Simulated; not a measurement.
# Ru2Si2La, PBE: a self-consistent calculation at fixed positions

Program: an electronic-structure code (development build), plane waves with its own PAW datasets. The cell is a known structure type with other elements put in, then strained and with its atoms displaced. It was generated, and needn't be a real material.

## Input

Lengths are in Å, energies in eV and positions fractional. Keys for the starting density, mixing and convergence are left out.

```yaml
crystal:
  lattice:
    - [-0.018534, 4.193781, -0.024492]
    - [4.078371, -0.018534, -0.057115]
    - [2.103575, 2.119209, -5.488487]
  atoms:
    - { symbol: Ru, position: [0.754717, 0.25725, 0.447207] }
    - { symbol: Ru, position: [0.267902, 0.727941, 0.50809] }
    - { symbol: Si, position: [0.350388, 0.431195, 0.208123] }
    - { symbol: Si, position: [0.61865, 0.602667, 0.736088] }
    - { symbol: La, position: [0.988224, 0.978101, 0.036476] }
kpoints:
  mp_grid: { grid: [5, 5, 4], shift: [0.5, 0.5, 0.0] }
magnetization:
  spin_polarized: false
scf:
  occupations: { method: fermi_dirac }
  lower_state_search: "off"
hamiltonian:
  pseudopotentials: { kind: paw }
  xc: pbe
basis:
  ecutwfc: 420
```

## Result

- Free energy: -19281.8668 eV per cell, -3856.3734 eV per atom (its zero depends on the PAW datasets)
- Energy extrapolated to zero smearing: -19281.8036 eV per cell
- Valence electrons: 51
- k-points at the start of the run: 51
- Spin: not polarised

Electrons near each atom are the smooth valence density's integral over a sphere (radii in Å: Ru 1.40, Si 1.40, La 1.40). The spheres may overlap, only waves up to 11 Å⁻¹ are summed, and the values aren't ionic charges.

| Atom | Electrons |
|---|---|
| Ru 1 | 15.23 |
| Ru 2 | 15.19 |
| Si 3 | 3.69 |
| Si 4 | 3.60 |
| La 5 | 8.30 |

Long-wave Fourier components of the smooth valence density, as its integral over the cell times exp(-iG·r), in electrons:

| h k l | d, Å | Re | Im |
|---|---|---|---|
| 0 0 1 | 5.446 | -18.4 | -5.47 |
| 1 0 1 | 3.929 | 8.32 | -1.37 |
| 1 0 0 | 3.898 | 2.38 | 0.24 |
| 0 1 1 | 3.853 | 1.26 | -1.09 |
| 0 1 0 | 3.784 | 0.32 | 1.00 |
| 1 -1 0 | 2.937 | -12.9 | 2.42 |
| 1 1 1 | 2.910 | -12.8 | -1.86 |
| 1 0 2 | 2.761 | -3.26 | -2.42 |
| 0 1 2 | 2.749 | 9.25 | 0.89 |
| 1 0 -1 | 2.729 | 1.69 | 1.46 |
| 0 0 2 | 2.723 | 17.0 | 2.45 |
| 0 1 -1 | 2.675 | 8.41 | 0.49 |
| 1 -1 -1 | 2.598 | 18.7 | -3.80 |
| 1 1 2 | 2.597 | 18.0 | 3.22 |

This state isn't known to be the ground state.
